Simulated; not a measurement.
# Au2Yb2, PBE +U: a self-consistent calculation at fixed positions

Program: an electronic-structure code (development build), plane waves with its own PAW datasets. The cell matches entry 2310080 of the Crystallography Open Database, at 0.979 times its volume per atom.

## Input

Lengths are in Å, energies in eV and positions fractional. Keys for the starting density, mixing and convergence are left out.

```yaml
crystal:
  lattice:
    - [3.5383765, 3.5383765, 0.0]
    - [3.5383765, -3.5383765, 0.0]
    - [0.0, 0.0, 3.5383765]
  atoms:
    - { symbol: Au, position: [0.0, 0.0, 0.0] }
    - { symbol: Au, position: [0.5, 0.5, 0.0] }
    - { symbol: Yb, position: [0.0, 0.5, 0.5] }
    - { symbol: Yb, position: [0.5, 0.0, 0.5] }
kpoints:
  mp_grid: { grid: [4, 4, 5], shift: [0.5, 0.5, 0.0] }
magnetization:
  spin_polarized: true
scf:
  occupations: { method: fermi_dirac, width: 0.0142 }
hamiltonian:
  pseudopotentials: { kind: paw }
  xc: pbe
  hubbard:
    projectors: all-electron-ortho-atomic
    sites: [{ species: Yb, l: f, u: 7.5, j: 0.77 }]
basis:
  ecutwfc: 420
```

## Result

- Free energy: -53890.8841 eV per cell, -13472.7210 eV per atom (its zero depends on the PAW datasets)
- Energy extrapolated to zero smearing: -53890.8839 eV per cell
- Valence electrons: 86
- k-points at the start of the run: 9
- Spin: collinear, with every site's spin moment under 0.01 μB

Electrons near each atom are the smooth valence density's integral over a sphere (radii in Å: Au 1.40, Yb 1.40). The spheres may overlap, only waves up to 11 Å⁻¹ are summed, and the values aren't ionic charges.

| Atom | Electrons |
|---|---|
| Au 1 | 17.90 |
| Au 2 | 17.90 |
| Yb 3 | 22.22 |
| Yb 4 | 22.22 |

Long-wave Fourier components of the smooth valence density, as its integral over the cell times exp(-iG·r), in electrons:

| h k l | d, Å | Re | Im |
|---|---|---|---|
| 1 1 0 | 3.538 | -9.39 | 0.00 |
| 0 0 1 | 3.538 | -9.41 | 0.00 |
| 1 -1 0 | 3.538 | -9.39 | 0.00 |
| 1 1 1 | 2.502 | 48.7 | 0.00 |
| 1 1 -1 | 2.502 | 48.7 | 0.00 |
| 2 0 0 | 2.502 | 48.7 | 0.00 |
| 0 2 0 | 2.502 | 48.7 | 0.00 |
| 1 -1 1 | 2.502 | 48.7 | 0.00 |
| 1 -1 -1 | 2.502 | 48.7 | 0.00 |
| 0 2 1 | 2.043 | -10.2 | 0.00 |
| 0 2 -1 | 2.043 | -10.2 | 0.00 |
| 2 0 1 | 2.043 | -10.2 | 0.00 |
| 2 0 -1 | 2.043 | -10.2 | 0.00 |
| 2 2 0 | 1.769 | 31.8 | 0.00 |

This state isn't known to be the ground state.
